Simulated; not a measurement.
# DyH3, PBE: a self-consistent calculation at fixed positions

Program: an electronic-structure code (development build), plane waves with its own PAW datasets. The system is an isolated atom, molecule or cluster in a periodic box.

## Input

Lengths are in Å, energies in eV and positions fractional. Keys for the starting density, mixing and convergence are left out.

```yaml
crystal:
  lattice:
    - [12.917361, 0.0, 0.0]
    - [0.0, 12.391002, 0.0]
    - [0.0, 0.0, 12.402814]
  atoms:
    - { symbol: Dy, position: [0.470183451, 0.465457542, 0.517999573] }
    - { symbol: H, position: [0.380050333, 0.396194518, 0.395817219] }
    - { symbol: H, position: [0.414834011, 0.603805482, 0.604182781] }
    - { symbol: H, position: [0.619949667, 0.405195644, 0.552207546] }
kpoints:
  mp_grid: { grid: [1, 1, 1], shift: [0.0, 0.0, 0.0] }
magnetization:
  spin_polarized: false
scf:
  occupations: { method: gaussian, width: 0.0619 }
  lower_state_search: "off"
hamiltonian:
  pseudopotentials: { kind: paw }
  xc: pbe
total_charge: -1
basis:
  ecutwfc: 420
```

## Result

- Free energy: -10648.8661 eV per cell, -2662.2165 eV per atom (its zero depends on the PAW datasets)
- Energy extrapolated to zero smearing: -10648.8185 eV per cell
- Valence electrons: 24
- k-points at the start of the run: 1
- Spin: not polarised

Electrons near each atom are the smooth valence density's integral over a sphere (radii in Å: Dy 1.40, H 0.66). The spheres may overlap, only waves up to 11 Å⁻¹ are summed, and the values aren't ionic charges.

| Atom | Electrons |
|---|---|
| Dy 1 | 17.89 |
| H 2 | 0.63 |
| H 3 | 0.62 |
| H 4 | 0.63 |

Long-wave Fourier components of the smooth valence density, as its integral over the cell times exp(-iG·r), in electrons:

| h k l | d, Å | Re | Im |
|---|---|---|---|
| 1 0 0 | 12.917 | -21.8 | -4.24 |
| 0 0 1 | 12.403 | -22.3 | 2.58 |
| 0 1 0 | 12.391 | -21.8 | -4.85 |
| 1 0 1 | 8.947 | 20.3 | 1.30 |
| 1 0 -1 | 8.947 | 20.5 | 6.23 |
| 1 1 0 | 8.942 | 19.7 | 8.13 |
| 1 -1 0 | 8.942 | 20.3 | -0.45 |
| 0 1 1 | 8.766 | 20.0 | 2.25 |
| 0 1 -1 | 8.766 | 20.8 | 7.00 |
| 1 1 1 | 7.253 | -18.3 | -4.60 |
| 1 1 -1 | 7.253 | -18.9 | -10.6 |
| 1 -1 1 | 7.253 | -19.4 | 2.20 |
| 1 -1 -1 | 7.253 | -19.0 | -0.86 |
| 2 0 0 | 6.459 | 16.7 | 7.47 |

This state isn't known to be the ground state.
